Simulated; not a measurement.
# Hg8I4O4, r2SCAN: a self-consistent calculation at fixed positions

Program: an electronic-structure code (development build), plane waves with its own PAW datasets. The cell is a known structure type with other elements put in, at an estimated volume, with no exact symmetry. It was generated, and needn't be a real material.

## Input

Lengths are in Å, energies in eV and positions fractional. Keys for the starting density, mixing and convergence are left out.

```yaml
crystal:
  lattice:
    - [0.10339499, 6.94306886, -0.10378362]
    - [8.66897667, -3.34117565, -0.17546924]
    - [1.50574543, 0.11755673, -6.59804436]
  atoms:
    - { symbol: Hg, position: [0.75387, 0.852833, 0.793294] }
    - { symbol: Hg, position: [0.92798, 0.137262, 0.728197] }
    - { symbol: Hg, position: [0.243951, 0.148148, 0.226064] }
    - { symbol: Hg, position: [0.101751, 0.870849, 0.249338] }
    - { symbol: Hg, position: [0.339888, 0.49295, 0.773659] }
    - { symbol: Hg, position: [0.868646, 0.506649, 0.698461] }
    - { symbol: Hg, position: [0.66534, 0.498864, 0.212746] }
    - { symbol: Hg, position: [0.148495, 0.477704, 0.301345] }
    - { symbol: I, position: [0.461218, 0.240291, 0.67956] }
    - { symbol: I, position: [0.228424, 0.753166, 0.810347] }
    - { symbol: I, position: [0.517577, 0.740006, 0.327599] }
    - { symbol: I, position: [0.788404, 0.243606, 0.178167] }
    - { symbol: O, position: [0.644338, 0.593463, 0.860301] }
    - { symbol: O, position: [0.045668, 0.407255, 0.627945] }
    - { symbol: O, position: [0.334446, 0.399659, 0.151034] }
    - { symbol: O, position: [0.943034, 0.591971, 0.347406] }
kpoints:
  mp_grid: { grid: [3, 2, 3], shift: [0.5, 0.0, 0.0] }
magnetization:
  spin_polarized: false
scf:
  occupations: { method: gaussian, width: 0.0169 }
  lower_state_search: "off"
hamiltonian:
  pseudopotentials: { kind: paw }
  xc: r2scan
basis:
  ecutwfc: 500
```

## Result

- Free energy: -143001.8325 eV per cell, -8937.6145 eV per atom (its zero depends on the PAW datasets)
- Energy extrapolated to zero smearing: -143001.8325 eV per cell
- Valence electrons: 252
- k-points at the start of the run: 10
- Spin: not polarised

Electrons near each atom are the smooth valence density's integral over a sphere (radii in Å: Hg 1.40, I 1.40, O 0.95). The spheres may overlap, only waves up to 11 Å⁻¹ are summed, and the values aren't ionic charges.

| Atom | Electrons |
|---|---|
| Hg 1 | 18.61 |
| Hg 2 | 18.59 |
| Hg 3 | 18.68 |
| Hg 4 | 18.60 |
| Hg 5 | 18.56 |
| Hg 6 | 18.83 |
| Hg 7 | 18.57 |
| Hg 8 | 18.81 |
| I 9 | 15.10 |
| I 10 | 15.12 |
| I 11 | 15.12 |
| I 12 | 15.12 |
| O 13 | 5.58 |
| O 14 | 5.74 |
| O 15 | 5.65 |
| O 16 | 5.63 |

Long-wave Fourier components of the smooth valence density, as the integral over the cell of the density times exp(-iG·r), in electrons:

| h k l | d, Å | Re | Im |
|---|---|---|---|
| 0 1 0 | 8.450 | -45.3 | -3.68 |
| 0 0 1 | 6.554 | -1.05 | -0.47 |
| 1 0 0 | 6.469 | 16.0 | -6.03 |
| 1 -1 0 | 6.369 | 14.5 | 3.18 |
| 0 1 1 | 5.939 | 3.16 | 3.35 |
| 1 0 1 | 4.912 | -28.7 | 3.91 |
| 1 -1 -1 | 4.729 | 37.4 | -2.55 |
| 0 1 -1 | 4.652 | 11.8 | 2.01 |
| 1 -1 1 | 4.422 | -13.8 | -2.92 |
| 1 1 0 | 4.422 | 10.1 | -5.52 |
| 1 0 -1 | 4.348 | 12.7 | 3.82 |
| 1 -2 0 | 4.327 | 18.6 | -1.14 |
| 0 2 0 | 4.225 | 6.43 | 1.24 |
| 1 1 1 | 4.090 | -9.76 | -1.04 |

This state isn't known to be the ground state.
